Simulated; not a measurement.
# Yb2Cl2O3H4, a composed functional: a self-consistent calculation at fixed positions

Program: an electronic-structure code (development build), plane waves with its own PAW datasets. The cell is a crystal's, with a point defect. It was generated, and needn't be a real material.

## Input

Lengths are in Å, energies in eV and positions fractional. Keys for the starting density, mixing and convergence are left out.

```yaml
crystal:
  lattice:
    - [6.06855, -0.020285, 0.008781]
    - [-0.011586, 3.47684, 0.000175]
    - [-1.697882, 0.006017, 6.214202]
  atoms:
    - { symbol: Yb, position: [0.273407, 0.263115, 0.108815] }
    - { symbol: Yb, position: [0.712564, 0.761216, 0.899403] }
    - { symbol: Cl, position: [0.227756, 0.753558, 0.419395] }
    - { symbol: Cl, position: [0.786697, 0.267118, 0.583332] }
    - { symbol: O, position: [0.094469, 0.740857, 0.902654] }
    - { symbol: H, position: [0.130771, 0.770448, 0.772598] }
    - { symbol: H, position: [0.863364, 0.273733, 0.23507] }
    - { symbol: O, position: [0.535749, 0.732178, 0.171315] }
    - { symbol: O, position: [0.45065, 0.241733, 0.844256] }
    - { symbol: H, position: [0.638381, 0.750816, 0.299046] }
    - { symbol: H, position: [0.354493, 0.221538, 0.694474] }
kpoints:
  mp_grid: { grid: [3, 5, 3], shift: [0.0, 0.5, 0.0] }
magnetization:
  spin_polarized: false
scf:
  occupations: { method: cold, width: 0.0251 }
  lower_state_search: "off"
hamiltonian:
  pseudopotentials: { kind: paw }
  xc: { exchange: { rpbe: 0.71, b88: 0.29 }, correlation: lyp }
basis:
  ecutwfc: 420
```

## Result

- Free energy: -31555.7841 eV per cell, -2868.7076 eV per atom (its zero depends on the PAW datasets)
- Energy extrapolated to zero smearing: -31555.7867 eV per cell
- Valence electrons: 84
- k-points at the start of the run: 23
- Spin: not polarised

Electrons near each atom are the smooth valence density's integral over a sphere (radii in Å: Yb 1.40, Cl 1.28, O 0.95, H 0.66). The spheres may overlap, only waves up to 11 Å⁻¹ are summed, and the values aren't ionic charges.

| Atom | Electrons |
|---|---|
| Yb 1 | 22.15 |
| Yb 2 | 22.05 |
| Cl 3 | 6.29 |
| Cl 4 | 6.27 |
| O 5 | 5.97 |
| H 6 | 1.17 |
| H 7 | 0.53 |
| O 8 | 5.99 |
| O 9 | 5.91 |
| H 10 | 1.27 |
| H 11 | 1.00 |

Long-wave Fourier components of the smooth valence density, as its integral over the cell times exp(-iG·r), in electrons:

| h k l | d, Å | Re | Im |
|---|---|---|---|
| 0 0 1 | 6.217 | 33.5 | 2.05 |
| 1 0 0 | 5.856 | -11.9 | -3.97 |
| 1 0 -1 | 4.961 | 13.9 | -4.74 |
| 1 0 1 | 3.795 | -29.1 | -0.12 |
| 0 1 0 | 3.477 | -1.09 | 4.80 |
| 0 0 2 | 3.108 | 7.50 | 4.29 |
| 1 0 -2 | 3.103 | 25.1 | -1.44 |
| 0 1 1 | 3.035 | -11.7 | 5.94 |
| 0 1 -1 | 3.034 | 11.3 | 1.85 |
| 1 -1 0 | 2.998 | 24.7 | -0.06 |
| 1 1 0 | 2.981 | -25.0 | 3.59 |
| 2 0 -1 | 2.966 | -17.6 | -7.55 |
| 2 0 0 | 2.928 | -27.2 | -5.45 |
| 1 -1 -1 | 2.855 | 22.3 | 2.74 |

This state isn't known to be the ground state.
